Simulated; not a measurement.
# InKS2, PBE: a self-consistent calculation at fixed positions

Program: an electronic-structure code (development build), plane waves with its own PAW datasets. The cell is a known structure type with other elements put in, at an estimated volume. It was generated, and needn't be a real material.

## Input

Lengths are in Å, energies in eV and positions fractional. Keys for the starting density, mixing and convergence are left out.

```yaml
crystal:
  lattice:
    - [2.040184, 3.533698, 0.0]
    - [-2.040184, 3.533698, 0.0]
    - [0.0, -2.355799, 7.113553]
  atoms:
    - { symbol: In, position: [0.0, 0.0, 0.0] }
    - { symbol: K, position: [0.5, 0.5, 0.5] }
    - { symbol: S, position: [0.26, 0.26, 0.78] }
    - { symbol: S, position: [0.74, 0.74, 0.22] }
kpoints:
  mp_grid: { grid: [5, 5, 3], shift: [0.5, 0.5, 0.5] }
magnetization:
  spin_polarized: false
scf:
  occupations: { method: fermi_dirac }
  lower_state_search: "off"
hamiltonian:
  pseudopotentials: { kind: paw }
  xc: pbe
basis:
  ecutwfc: 420
```

## Result

- Free energy: -8943.0701 eV per cell, -2235.7675 eV per atom (its zero depends on the PAW datasets)
- Energy extrapolated to zero smearing: -8943.0701 eV per cell
- Valence electrons: 34
- k-points at the start of the run: 24
- Spin: not polarised

Electrons near each atom are the smooth valence density's integral over a sphere (radii in Å: In 1.40, K 1.40, S 1.32). The spheres may overlap, only waves up to 11 Å⁻¹ are summed, and the values aren't ionic charges.

| Atom | Electrons |
|---|---|
| In 1 | 11.16 |
| K 2 | 7.88 |
| S 3 | 5.22 |
| S 4 | 5.22 |

Long-wave Fourier components of the smooth valence density, as the integral over the cell of the density times exp(-iG·r), in electrons:

| h k l | d, Å | Re | Im |
|---|---|---|---|
| 0 0 1 | 7.114 | 5.61 | 0.00 |
| 0 0 2 | 3.557 | 7.96 | 0.00 |
| 0 1 0 | 3.486 | 2.27 | 0.00 |
| 1 0 0 | 3.486 | 2.27 | 0.00 |
| 1 1 -1 | 3.486 | 2.27 | 0.00 |
| 0 1 -1 | 3.354 | 7.44 | 0.00 |
| 1 0 -1 | 3.354 | 7.44 | 0.00 |
| 1 1 0 | 3.354 | 7.44 | 0.00 |
| 0 1 1 | 2.946 | 17.3 | 0.00 |
| 1 0 1 | 2.946 | 17.3 | 0.00 |
| 1 1 -2 | 2.946 | 17.3 | 0.00 |
| 0 1 -2 | 2.722 | 0.93 | 0.00 |
| 1 0 -2 | 2.722 | 0.93 | 0.00 |
| 1 1 1 | 2.722 | 0.93 | 0.00 |

This state isn't known to be the ground state.
